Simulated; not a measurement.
# Se4BiIn2, r2SCAN: a self-consistent calculation at fixed positions

Program: an electronic-structure code (development build), plane waves with its own PAW datasets. The cell is a known structure type with other elements put in, at an estimated volume. It was generated, and needn't be a real material.

## Input

Lengths are in Å, energies in eV and positions fractional. Keys for the starting density, mixing and convergence are left out.

```yaml
crystal:
  lattice:
    - [0.0, 5.759169, 0.0]
    - [5.759169, 0.0, 0.0]
    - [2.879584, 2.879584, -5.895055]
  atoms:
    - { symbol: Se, position: [0.367, 0.407, 0.726] }
    - { symbol: Se, position: [0.593, 0.093, 0.274] }
    - { symbol: Se, position: [0.907, 0.867, 0.726] }
    - { symbol: Se, position: [0.133, 0.633, 0.274] }
    - { symbol: Bi, position: [0.0, 0.0, 0.0] }
    - { symbol: In, position: [0.75, 0.25, 0.5] }
    - { symbol: In, position: [0.5, 0.5, 0.0] }
kpoints:
  mp_grid: { grid: [4, 4, 3], shift: [0.0, 0.0, 0.5] }
magnetization:
  spin_polarized: false
scf:
  occupations: { method: fermi_dirac }
  lower_state_search: "off"
hamiltonian:
  pseudopotentials: { kind: paw }
  xc: r2scan
basis:
  ecutwfc: 500
```

## Result

- Free energy: -45548.5447 eV per cell, -6506.9350 eV per atom (its zero depends on the PAW datasets)
- Energy extrapolated to zero smearing: -45548.4855 eV per cell
- Valence electrons: 105
- k-points at the start of the run: 26
- Spin: not polarised

Electrons near each atom are the smooth valence density's integral over a sphere (radii in Å: Se 1.40, Bi 1.40, In 1.40). The spheres may overlap, only waves up to 11 Å⁻¹ are summed, and the values aren't ionic charges.

| Atom | Electrons |
|---|---|
| Se 1 | 15.14 |
| Se 2 | 15.14 |
| Se 3 | 15.14 |
| Se 4 | 15.14 |
| Bi 5 | 12.97 |
| In 6 | 11.53 |
| In 7 | 11.51 |

Long-wave Fourier components of the smooth valence density, as its integral over the cell times exp(-iG·r), in electrons:

| h k l | d, Å | Re | Im |
|---|---|---|---|
| 0 0 1 | 5.895 | 3.60 | 0.00 |
| 0 1 1 | 5.175 | 1.19 | 5.10 |
| 1 0 1 | 5.175 | 1.19 | -5.10 |
| 0 1 0 | 5.175 | 1.19 | -5.10 |
| 1 0 0 | 5.175 | 1.19 | 5.10 |
| 1 -1 0 | 4.072 | 9.36 | 0.00 |
| 1 1 1 | 4.072 | 9.36 | 0.00 |
| 1 -1 1 | 3.351 | 25.3 | 45.5 |
| 1 -1 -1 | 3.351 | 25.3 | -45.5 |
| 1 1 2 | 3.351 | 25.3 | -45.5 |
| 1 1 0 | 3.351 | 25.3 | 45.5 |
| 0 1 2 | 3.246 | 0.52 | -11.0 |
| 1 0 2 | 3.246 | 0.52 | 11.0 |
| 0 1 -1 | 3.246 | 0.52 | 11.0 |

This state isn't known to be the ground state.
